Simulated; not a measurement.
# Ga4Ti2Er, a composed functional: a self-consistent calculation at fixed positions

Program: an electronic-structure code (development build), plane waves with its own PAW datasets. The cell is strained, with displaced atoms. It was generated, and needn't be a real material.

## Input

Lengths are in Å, energies in eV and positions fractional. Keys for the starting density, mixing and convergence are left out.

```yaml
crystal:
  lattice:
    - [-0.018497, 0.012901, 5.39024]
    - [3.335689, -3.388049, 2.675874]
    - [3.365949, 3.399812, -2.69855]
  atoms:
    - { symbol: Ga, position: [0.328127, 0.001435, 0.615029] }
    - { symbol: Ga, position: [0.282537, 0.399405, 0.995084] }
    - { symbol: Ga, position: [0.716353, 0.004139, 0.395882] }
    - { symbol: Ga, position: [0.704115, 0.611265, 0.027024] }
    - { symbol: Ti, position: [0.743563, 0.522213, 0.4969] }
    - { symbol: Ti, position: [0.294596, 0.522173, 0.507223] }
    - { symbol: Er, position: [0.000925, 0.013438, 0.99385] }
kpoints:
  mp_grid: { grid: [4, 4, 4], shift: [0.5, 0.5, 0.0] }
magnetization:
  spin_polarized: false
scf:
  occupations: { method: cold, width: 0.0138 }
  lower_state_search: standard
hamiltonian:
  pseudopotentials: { kind: paw }
  xc: { exchange: r2scan, correlation: pbesol }
basis:
  ecutwfc: 500
```

## Result

- Free energy: -32308.2253 eV per cell, -4615.4608 eV per atom (its zero depends on the PAW datasets)
- Energy extrapolated to zero smearing: -32308.2254 eV per cell
- Valence electrons: 98
- k-points at the start of the run: 32
- Spin: not polarised

Electrons near each atom are the smooth valence density's integral over a sphere (radii in Å: Ga 1.40, Ti 1.40, Er 1.40). The spheres may overlap, only waves up to 11 Å⁻¹ are summed, and the values aren't ionic charges.

| Atom | Electrons |
|---|---|
| Ga 1 | 12.26 |
| Ga 2 | 12.23 |
| Ga 3 | 12.27 |
| Ga 4 | 12.29 |
| Ti 5 | 10.97 |
| Ti 6 | 10.96 |
| Er 7 | 19.97 |

Long-wave Fourier components of the smooth valence density, as its integral over the cell times exp(-iG·r), in electrons:

| h k l | d, Å | Re | Im |
|---|---|---|---|
| 0 0 1 | 4.782 | 3.72 | 0.01 |
| 0 1 0 | 4.765 | 3.69 | 1.37 |
| 1 0 0 | 4.234 | 2.07 | 1.06 |
| 1 1 -1 | 4.215 | 1.19 | -1.32 |
| 1 0 -1 | 4.214 | 5.55 | -1.11 |
| 1 1 0 | 4.186 | 4.45 | -1.29 |
| 0 1 -1 | 3.400 | 0.02 | -4.85 |
| 0 1 1 | 3.351 | 2.28 | -0.93 |
| 2 1 -1 | 2.695 | 35.4 | 0.29 |
| 1 -1 0 | 2.648 | 22.7 | 2.84 |
| 1 0 1 | 2.647 | 27.6 | -2.36 |
| 1 1 -2 | 2.644 | 25.1 | -4.33 |
| 1 0 -2 | 2.632 | 19.1 | -3.33 |
| 1 2 -1 | 2.632 | 22.6 | -1.95 |

This state isn't known to be the ground state.
